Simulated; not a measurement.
# Rb2AlC5, a composed functional: a self-consistent calculation at fixed positions

Program: an electronic-structure code (development build), plane waves with its own PAW datasets. The cell is a known structure type with other elements put in, then strained and with its atoms displaced. It was generated, and needn't be a real material.

## Input

Lengths are in Å, energies in eV and positions fractional. Keys for the starting density, mixing and convergence are left out.

```yaml
crystal:
  lattice:
    - [5.822348, 0.026975, -0.04152]
    - [0.026975, 5.823421, 0.077956]
    - [-0.025747, 0.048342, 3.668861]
  atoms:
    - { symbol: Rb, position: [0.01116, 0.490245, 0.496815] }
    - { symbol: Rb, position: [0.506552, 0.999183, 0.499638] }
    - { symbol: Al, position: [0.989848, 0.007144, 0.989733] }
    - { symbol: C, position: [0.003763, 0.991228, 0.490247] }
    - { symbol: C, position: [0.215865, 0.226464, 0.005619] }
    - { symbol: C, position: [0.776764, 0.228293, 0.007543] }
    - { symbol: C, position: [0.775676, 0.779715, 0.998423] }
    - { symbol: C, position: [0.215044, 0.785915, 0.988663] }
kpoints:
  mp_grid: { grid: [3, 3, 5], shift: [0.0, 0.0, 0.0] }
magnetization:
  spin_polarized: false
scf:
  occupations: { method: tetrahedron }
  lower_state_search: "off"
hamiltonian:
  pseudopotentials: { kind: paw }
  xc: { exchange: r2scan, correlation: pbesol }
basis:
  ecutwfc: 500
```

## Result

- Free energy: -8348.9399 eV per cell, -1043.6175 eV per atom (its zero depends on the PAW datasets)
- Valence electrons: 41
- k-points at the start of the run: 23
- Spin: not polarised

Electrons near each atom are the smooth valence density's integral over a sphere (radii in Å: Rb 1.40, Al 1.40, C 1.06). The spheres may overlap, only waves up to 11 Å⁻¹ are summed, and the values aren't ionic charges.

| Atom | Electrons |
|---|---|
| Rb 1 | 7.65 |
| Rb 2 | 7.64 |
| Al 3 | 5.05 |
| C 4 | 3.58 |
| C 5 | 3.36 |
| C 6 | 3.39 |
| C 7 | 3.35 |
| C 8 | 3.34 |

Long-wave Fourier components of the smooth valence density, as its integral over the cell times exp(-iG·r), in electrons:

| h k l | d, Å | Re | Im |
|---|---|---|---|
| 1 0 0 | 5.822 | 8.04 | -0.07 |
| 0 1 0 | 5.822 | 7.83 | -0.40 |
| 1 1 0 | 4.136 | -6.73 | 0.22 |
| 1 -1 0 | 4.097 | -6.62 | 0.83 |
| 0 0 1 | 3.668 | -1.10 | -0.25 |
| 0 1 1 | 3.141 | -0.53 | 0.06 |
| 1 0 -1 | 3.123 | -0.15 | 0.42 |
| 1 0 1 | 3.083 | 0.14 | 0.14 |
| 0 1 -1 | 3.067 | 0.17 | 0.00 |
| 2 0 0 | 2.911 | 2.63 | -1.33 |
| 0 2 0 | 2.911 | 2.57 | 1.22 |
| 1 -1 -1 | 2.773 | 6.18 | -0.39 |
| 1 1 1 | 2.756 | 6.16 | -0.24 |
| 1 1 -1 | 2.732 | 6.12 | -0.41 |

This state isn't known to be the ground state.
